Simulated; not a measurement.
# Ba2CaOsO6, PBE: a self-consistent calculation at fixed positions

Program: an electronic-structure code (development build), plane waves with its own PAW datasets. The cell is strained, with displaced atoms. It was generated, and needn't be a real material.

## Input

Lengths are in Å, energies in eV and positions fractional. Keys for the starting density, mixing and convergence are left out.

```yaml
crystal:
  lattice:
    - [-0.079143, 4.229386, 4.033786]
    - [3.847801, -0.119806, 4.074449]
    - [3.771616, 4.193865, -0.043622]
  atoms:
    - { symbol: Ba, position: [0.250639, 0.24021, 0.254267] }
    - { symbol: Ba, position: [0.755202, 0.750372, 0.739648] }
    - { symbol: Ca, position: [0.491906, 0.499556, 0.504562] }
    - { symbol: Os, position: [0.998883, 0.00313, 0.002682] }
    - { symbol: O, position: [0.770113, 0.225324, 0.230311] }
    - { symbol: O, position: [0.233798, 0.769291, 0.223818] }
    - { symbol: O, position: [0.234558, 0.771395, 0.758222] }
    - { symbol: O, position: [0.774637, 0.21923, 0.77318] }
    - { symbol: O, position: [0.242064, 0.235465, 0.772182] }
    - { symbol: O, position: [0.765599, 0.77677, 0.229206] }
kpoints:
  mp_grid: { grid: [4, 4, 4], shift: [0.0, 0.0, 0.5] }
magnetization:
  spin_polarized: false
scf:
  occupations: { method: fermi_dirac }
  lower_state_search: "off"
hamiltonian:
  pseudopotentials: { kind: paw }
  xc: pbe
total_charge: 1
basis:
  ecutwfc: 420
```

## Result

- Free energy: -28523.9580 eV per cell, -2852.3958 eV per atom (its zero depends on the PAW datasets)
- Energy extrapolated to zero smearing: -28523.8894 eV per cell
- Valence electrons: 81
- k-points at the start of the run: 32
- Spin: not polarised

Electrons near each atom are the smooth valence density's integral over a sphere (radii in Å: Ba 1.40, Ca 1.40, Os 1.40, O 0.95). The spheres may overlap, only waves up to 11 Å⁻¹ are summed, and the values aren't ionic charges.

| Atom | Electrons |
|---|---|
| Ba 1 | 7.37 |
| Ba 2 | 7.37 |
| Ca 3 | 9.11 |
| Os 4 | 16.33 |
| O 5 | 5.85 |
| O 6 | 5.68 |
| O 7 | 5.78 |
| O 8 | 5.68 |
| O 9 | 5.71 |
| O 10 | 5.72 |

Long-wave Fourier components of the smooth valence density, as its integral over the cell times exp(-iG·r), in electrons:

| h k l | d, Å | Re | Im |
|---|---|---|---|
| 0 1 0 | 4.770 | 9.58 | -0.20 |
| 1 0 0 | 4.712 | 8.05 | -0.44 |
| 0 0 1 | 4.652 | 7.94 | 0.10 |
| 1 1 1 | 4.590 | 7.76 | -0.50 |
| 1 0 1 | 4.268 | 18.3 | 0.14 |
| 1 1 0 | 4.075 | 18.0 | 0.81 |
| 0 1 1 | 3.847 | 18.1 | -1.49 |
| 0 1 -1 | 2.978 | 12.8 | 0.06 |
| 2 1 1 | 2.918 | 12.1 | 1.33 |
| 1 -1 0 | 2.914 | 12.4 | 1.05 |
| 1 1 2 | 2.805 | 11.5 | -1.52 |
| 1 0 -1 | 2.799 | 11.3 | 0.68 |
| 1 2 1 | 2.796 | 11.4 | 1.12 |
| 1 -1 1 | 2.580 | 1.55 | 0.20 |

This state isn't known to be the ground state.
